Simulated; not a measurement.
# Ba2Cd2Sb2F2Se, Hartree-Fock: a self-consistent calculation at fixed positions

Program: an electronic-structure code (development build), plane waves with its own PAW datasets. The cell is a crystal's, with a point defect. It was generated, and needn't be a real material.

## Input

Lengths are in Å, energies in eV and positions fractional. Keys for the starting density, mixing and convergence are left out.

```yaml
crystal:
  lattice:
    - [4.638496, 0.053336, -0.05107]
    - [0.053336, 4.623967, -0.06237]
    - [-0.108626, -0.132661, 10.360969]
  atoms:
    - { symbol: Ba, position: [0.252524, 0.273656, 0.362907] }
    - { symbol: Ba, position: [0.728401, 0.734335, 0.643341] }
    - { symbol: Cd, position: [0.267406, 0.680428, 0.995756] }
    - { symbol: Cd, position: [0.662982, 0.258337, 0.988344] }
    - { symbol: Sb, position: [0.253065, 0.300643, 0.804719] }
    - { symbol: Sb, position: [0.737547, 0.79446, 0.190175] }
    - { symbol: F, position: [0.194072, 0.741302, 0.480627] }
    - { symbol: F, position: [0.744515, 0.197348, 0.474201] }
    - { symbol: Se, position: [0.256623, 0.19078, 0.068773] }
kpoints:
  mp_grid: { grid: [3, 3, 1], shift: [0, 0, 0] }
magnetization:
  spin_polarized: false
scf:
  occupations: { method: fermi_dirac, width: 0.0141 }
hamiltonian:
  pseudopotentials: { kind: paw }
  xc: hf
basis:
  ecutwfc: 420
```

## Result

The hybrid ran on the mesh above. Its free energy and density were then corrected to a 4×4×2 mesh, by adding the change that a PBE run showed between the two meshes.

- Free energy: -48036.1513 eV per cell, -5337.3501 eV per atom (its zero depends on the PAW datasets)
- Valence electrons: 120
- k-points at the start of the run: 5
- Spin: not polarised

Electrons near each atom are the smooth valence density's integral over a sphere (radii in Å: Ba 1.40, Cd 1.40, Sb 1.40, F 0.96, Se 1.40). The spheres may overlap, only waves up to 11 Å⁻¹ are summed, and the values aren't ionic charges.

| Atom | Electrons |
|---|---|
| Ba 1 | 7.33 |
| Ba 2 | 7.25 |
| Cd 3 | 19.01 |
| Cd 4 | 19.18 |
| Sb 5 | 13.30 |
| Sb 6 | 13.18 |
| F 7 | 6.83 |
| F 8 | 6.83 |
| Se 9 | 15.77 |

Long-wave Fourier components of the smooth valence density, as its integral over the cell times exp(-iG·r), in electrons:

| h k l | d, Å | Re | Im |
|---|---|---|---|
| 0 0 1 | 10.357 | 37.3 | -6.25 |
| 0 0 2 | 5.178 | 34.5 | -3.84 |
| 1 0 0 | 4.637 | -11.1 | -15.4 |
| 0 1 0 | 4.622 | -3.14 | -13.5 |
| 1 0 -1 | 4.266 | -19.6 | -13.3 |
| 0 1 -1 | 4.262 | -11.6 | -3.63 |
| 1 0 1 | 4.199 | -5.38 | -14.3 |
| 0 1 1 | 4.181 | 3.11 | -20.7 |
| 0 1 -2 | 3.493 | -16.4 | -0.64 |
| 1 0 -2 | 3.491 | -17.8 | -9.99 |
| 0 0 3 | 3.452 | 11.0 | -13.5 |
| 1 0 2 | 3.419 | 3.98 | -8.98 |
| 0 1 2 | 3.405 | 12.0 | -15.0 |
| 1 1 0 | 3.311 | -0.12 | 16.9 |

This state isn't known to be the ground state.
